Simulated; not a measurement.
# Rh2MnSn, a composed functional: a self-consistent calculation at fixed positions

Program: an electronic-structure code (development build), plane waves with its own PAW datasets. The cell is strained, with displaced atoms. It was generated, and needn't be a real material.

## Input

Lengths are in Å, energies in eV and positions fractional. Keys for the starting density, mixing and convergence are left out.

```yaml
crystal:
  lattice:
    - [-0.034476, 3.11308, 3.091406]
    - [3.075121, -0.104483, 3.161413]
    - [3.101364, 3.20933, -0.130726]
  atoms:
    - { symbol: Rh, position: [0.257269, 0.289527, 0.254576] }
    - { symbol: Rh, position: [0.792757, 0.813743, 0.677335] }
    - { symbol: Mn, position: [0.93992, 0.993145, 0.054609] }
    - { symbol: Sn, position: [0.492322, 0.516486, 0.406621] }
kpoints:
  mp_grid: { grid: [5, 5, 5], shift: [0.5, 0.5, 0.5] }
magnetization:
  spin_polarized: false
scf:
  occupations: { method: gaussian, width: 0.0221 }
  lower_state_search: "off"
hamiltonian:
  pseudopotentials: { kind: paw }
  xc:
    exchange: { pbe: { weight: 1.0, kappa: 0.823, mu: 0.1551 } }
    correlation: lyp
basis:
  ecutwfc: 420
```

## Result

- Free energy: -22543.4236 eV per cell, -5635.8559 eV per atom (its zero depends on the PAW datasets)
- Energy extrapolated to zero smearing: -22543.4219 eV per cell
- Valence electrons: 63
- k-points at the start of the run: 63
- Spin: not polarised

Electrons near each atom are the smooth valence density's integral over a sphere (radii in Å: Rh 1.40, Mn 1.40, Sn 1.40). The spheres may overlap, only waves up to 11 Å⁻¹ are summed, and the values aren't ionic charges.

| Atom | Electrons |
|---|---|
| Rh 1 | 16.57 |
| Rh 2 | 16.39 |
| Mn 3 | 14.63 |
| Sn 4 | 12.81 |

Long-wave Fourier components of the smooth valence density, as its integral over the cell times exp(-iG·r), in electrons:

| h k l | d, Å | Re | Im |
|---|---|---|---|
| 0 0 1 | 3.754 | -2.92 | -10.6 |
| 0 1 0 | 3.712 | 3.91 | 0.86 |
| 1 0 0 | 3.610 | 4.01 | 3.34 |
| 1 1 1 | 3.557 | 4.72 | -4.17 |
| 1 0 1 | 3.209 | -4.66 | 4.26 |
| 1 1 0 | 3.187 | -1.21 | 14.3 |
| 0 1 1 | 3.105 | -4.08 | 3.18 |
| 0 1 -1 | 2.335 | 26.4 | -8.82 |
| 1 0 -1 | 2.246 | 25.2 | -2.94 |
| 1 -1 0 | 2.235 | 29.2 | 6.25 |
| 1 1 2 | 2.227 | 25.4 | 2.37 |
| 1 2 1 | 2.203 | 26.1 | -5.15 |
| 2 1 1 | 2.193 | 26.0 | 0.50 |
| 1 0 2 | 1.963 | 9.87 | -5.82 |

This state isn't known to be the ground state.
